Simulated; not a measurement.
# Te4Au2I2, PBE: a self-consistent calculation at fixed positions

Program: an electronic-structure code (development build), plane waves with its own PAW datasets. The cell is strained, with displaced atoms. It was generated, and needn't be a real material.

## Input

Lengths are in Å, energies in eV and positions fractional. Keys for the starting density, mixing and convergence are left out.

```yaml
crystal:
  lattice:
    - [4.010949, 0.050602, 0.021347]
    - [0.156933, 12.478141, 0.12635]
    - [0.024952, 0.047621, 4.695043]
  atoms:
    - { symbol: Te, position: [0.462175, 0.078712, 0.196159] }
    - { symbol: Te, position: [0.477018, 0.424857, 0.202958] }
    - { symbol: Te, position: [0.503223, 0.922746, 0.794669] }
    - { symbol: Te, position: [0.506792, 0.584038, 0.785585] }
    - { symbol: Au, position: [0.990785, 2.0e-06, 0.494785] }
    - { symbol: Au, position: [0.983512, 0.494434, 0.476501] }
    - { symbol: I, position: [0.004935, 0.244515, 0.752858] }
    - { symbol: I, position: [0.993151, 0.745025, 0.282204] }
kpoints:
  mp_grid: { grid: [5, 2, 4], shift: [0.0, 0.5, 0.0] }
magnetization:
  spin_polarized: false
scf:
  occupations: { method: fermi_dirac }
  lower_state_search: "off"
hamiltonian:
  pseudopotentials: { kind: paw }
  xc: pbe
basis:
  ecutwfc: 420
```

## Result

- Free energy: -69244.3625 eV per cell, -8655.5453 eV per atom (its zero depends on the PAW datasets)
- Energy extrapolated to zero smearing: -69244.3369 eV per cell
- Valence electrons: 136
- k-points at the start of the run: 20
- Spin: not polarised

Electrons near each atom are the smooth valence density's integral over a sphere (radii in Å: Te 1.40, Au 1.40, I 1.40). The spheres may overlap, only waves up to 11 Å⁻¹ are summed, and the values aren't ionic charges.

| Atom | Electrons |
|---|---|
| Te 1 | 14.12 |
| Te 2 | 14.18 |
| Te 3 | 14.12 |
| Te 4 | 14.05 |
| Au 5 | 18.05 |
| Au 6 | 18.06 |
| I 7 | 15.06 |
| I 8 | 15.06 |

Long-wave Fourier components of the smooth valence density, as its integral over the cell times exp(-iG·r), in electrons:

| h k l | d, Å | Re | Im |
|---|---|---|---|
| 0 1 0 | 12.473 | 0.22 | -0.01 |
| 0 2 0 | 6.237 | 34.0 | -1.74 |
| 0 0 1 | 4.694 | -19.0 | -2.04 |
| 0 1 1 | 4.423 | 4.86 | -0.01 |
| 0 1 -1 | 4.364 | -2.93 | -5.82 |
| 0 3 0 | 4.158 | 0.67 | -1.42 |
| 1 0 0 | 4.010 | 8.01 | -1.16 |
| 1 1 0 | 3.846 | -2.99 | -2.89 |
| 1 -1 0 | 3.790 | 3.28 | -0.62 |
| 0 2 1 | 3.787 | -17.7 | -4.22 |
| 0 2 -1 | 3.715 | -19.0 | 2.45 |
| 1 2 0 | 3.412 | -19.7 | 0.05 |
| 1 -2 0 | 3.335 | -18.0 | 0.09 |
| 0 3 1 | 3.144 | -58.2 | 3.54 |

This state isn't known to be the ground state.
